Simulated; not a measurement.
# Be15O16, r2SCAN +U: a self-consistent calculation at fixed positions

Program: an electronic-structure code (development build), plane waves with its own PAW datasets. The cell is a crystal's, with a point defect. It was generated, and needn't be a real material.

## Input

Lengths are in Å, energies in eV and positions fractional. Keys for the starting density, mixing and convergence are left out.

```yaml
crystal:
  lattice:
    - [5.44593555, 0.0, 0.0]
    - [-2.72296777, 4.71631853, 0.0]
    - [0.0, 0.0, 8.79518591]
  atoms:
    - { symbol: Be, position: [0.166666667, 0.833333333, 0.5] }
    - { symbol: Be, position: [0.166666667, 0.333333333, 0.0] }
    - { symbol: Be, position: [0.166666667, 0.333333333, 0.5] }
    - { symbol: Be, position: [0.661541836, 0.838458164, 0.001860313] }
    - { symbol: Be, position: [0.666666667, 0.833333333, 0.5] }
    - { symbol: Be, position: [0.661541836, 0.323083673, 0.001860313] }
    - { symbol: Be, position: [0.666666667, 0.333333333, 0.5] }
    - { symbol: Be, position: [0.333333333, 0.666666667, 0.25] }
    - { symbol: Be, position: [0.333333333, 0.666666667, 0.75] }
    - { symbol: Be, position: [0.333333333, 0.166666667, 0.25] }
    - { symbol: Be, position: [0.333333333, 0.166666667, 0.75] }
    - { symbol: Be, position: [0.833333333, 0.666666667, 0.25] }
    - { symbol: Be, position: [0.833333333, 0.666666667, 0.744197442] }
    - { symbol: Be, position: [0.833333333, 0.166666667, 0.25] }
    - { symbol: Be, position: [0.833333333, 0.166666667, 0.75] }
    - { symbol: O, position: [0.166666667, 0.833333333, 0.1895] }
    - { symbol: O, position: [0.166666667, 0.833333333, 0.6895] }
    - { symbol: O, position: [0.166666667, 0.333333333, 0.1895] }
    - { symbol: O, position: [0.166666667, 0.333333333, 0.6895] }
    - { symbol: O, position: [0.666666667, 0.833333333, 0.1895] }
    - { symbol: O, position: [0.666666667, 0.833333333, 0.6895] }
    - { symbol: O, position: [0.666666667, 0.333333333, 0.1895] }
    - { symbol: O, position: [0.666666667, 0.333333333, 0.6895] }
    - { symbol: O, position: [0.333333333, 0.666666667, 0.4395] }
    - { symbol: O, position: [0.333333333, 0.666666667, 0.9395] }
    - { symbol: O, position: [0.333333333, 0.166666667, 0.4395] }
    - { symbol: O, position: [0.333333333, 0.166666667, 0.9395] }
    - { symbol: O, position: [0.833333333, 0.666666667, 0.4395] }
    - { symbol: O, position: [0.833333333, 0.666666667, 0.9395], spin: 1.0 }
    - { symbol: O, position: [0.833333333, 0.166666667, 0.4395] }
    - { symbol: O, position: [0.833333333, 0.166666667, 0.9395] }
kpoints:
  mp_grid: { grid: [4, 4, 2], shift: [0.0, 0.0, 0.5] }
magnetization:
  spin_polarized: true
scf:
  occupations: { method: gaussian, width: 0.0147 }
hamiltonian:
  pseudopotentials: { kind: paw }
  xc: r2scan
  hubbard:
    projectors: all-electron-ortho-atomic
    sites: [{ species: O, l: p, u_eff: 8.74 }]
basis:
  ecutwfc: 500
total_charge: -1
```

## Result

- Free energy: -10509.3784 eV per cell, -339.0122 eV per atom (its zero depends on the PAW datasets)
- Energy extrapolated to zero smearing: -10509.3784 eV per cell
- Valence electrons: 127
- k-points at the start of the run: 10
- Spin: collinear
- Total spin moment of the cell: about 1.0 μB

Electrons near each atom are the smooth valence density's integral over a sphere (radii in Å: Be 1.31, O 0.95). The spheres may overlap, only waves up to 11 Å⁻¹ are summed, and the values aren't ionic charges. The spin moments are the program's own, from other spheres that don't overlap.

| Atom | Electrons | Spin moment, μB |
|---|---|---|
| Be 1 | 4.22 | 0.00 |
| Be 2 | 4.22 | 0.00 |
| Be 3 | 4.23 | 0.00 |
| Be 4 | 4.18 | 0.00 |
| Be 5 | 4.22 | 0.00 |
| Be 6 | 4.18 | 0.00 |
| Be 7 | 4.22 | 0.00 |
| Be 8 | 4.22 | 0.00 |
| Be 9 | 4.22 | 0.00 |
| Be 10 | 4.22 | 0.00 |
| Be 11 | 4.22 | 0.00 |
| Be 12 | 4.23 | 0.00 |
| Be 13 | 4.18 | 0.00 |
| Be 14 | 4.21 | 0.00 |
| Be 15 | 4.20 | 0.00 |
| O 16 | 5.97 | 0.01 |
| O 17 | 6.05 | 0.00 |
| O 18 | 6.05 | 0.00 |
| O 19 | 6.05 | 0.00 |
| O 20 | 6.05 | 0.00 |
| O 21 | 6.05 | 0.00 |
| O 22 | 6.05 | 0.00 |
| O 23 | 6.05 | 0.00 |
| O 24 | 6.05 | 0.00 |
| O 25 | 5.97 | 0.02 |
| O 26 | 6.05 | 0.00 |
| O 27 | 5.97 | 0.02 |
| O 28 | 6.05 | 0.00 |
| O 29 | 5.60 | 0.73 |
| O 30 | 6.05 | 0.00 |
| O 31 | 6.06 | 0.00 |

Long-wave Fourier components of the smooth valence density, as its integral over the cell times exp(-iG·r), in electrons:

| h k l | d, Å | Re | Im |
|---|---|---|---|
| 0 0 1 | 8.795 | -1.48 | -0.17 |
| 1 0 0 | 4.716 | -0.69 | 0.24 |
| 0 1 0 | 4.716 | -0.21 | -1.02 |
| 1 -1 0 | 4.716 | 0.21 | 1.02 |
| 0 0 2 | 4.398 | -1.03 | -0.24 |
| 1 0 1 | 4.156 | -0.59 | 0.14 |
| 1 0 -1 | 4.156 | -0.78 | 0.39 |
| 0 1 1 | 4.156 | 0.02 | -0.99 |
| 0 1 -1 | 4.156 | -0.35 | -0.99 |
| 1 -1 1 | 4.156 | -0.02 | 0.99 |
| 1 -1 -1 | 4.156 | 0.35 | 0.99 |
| 1 0 2 | 3.216 | -0.26 | 0.06 |
| 1 0 -2 | 3.216 | -0.79 | 0.45 |
| 0 1 2 | 3.216 | 0.11 | -0.61 |

This state isn't known to be the ground state.
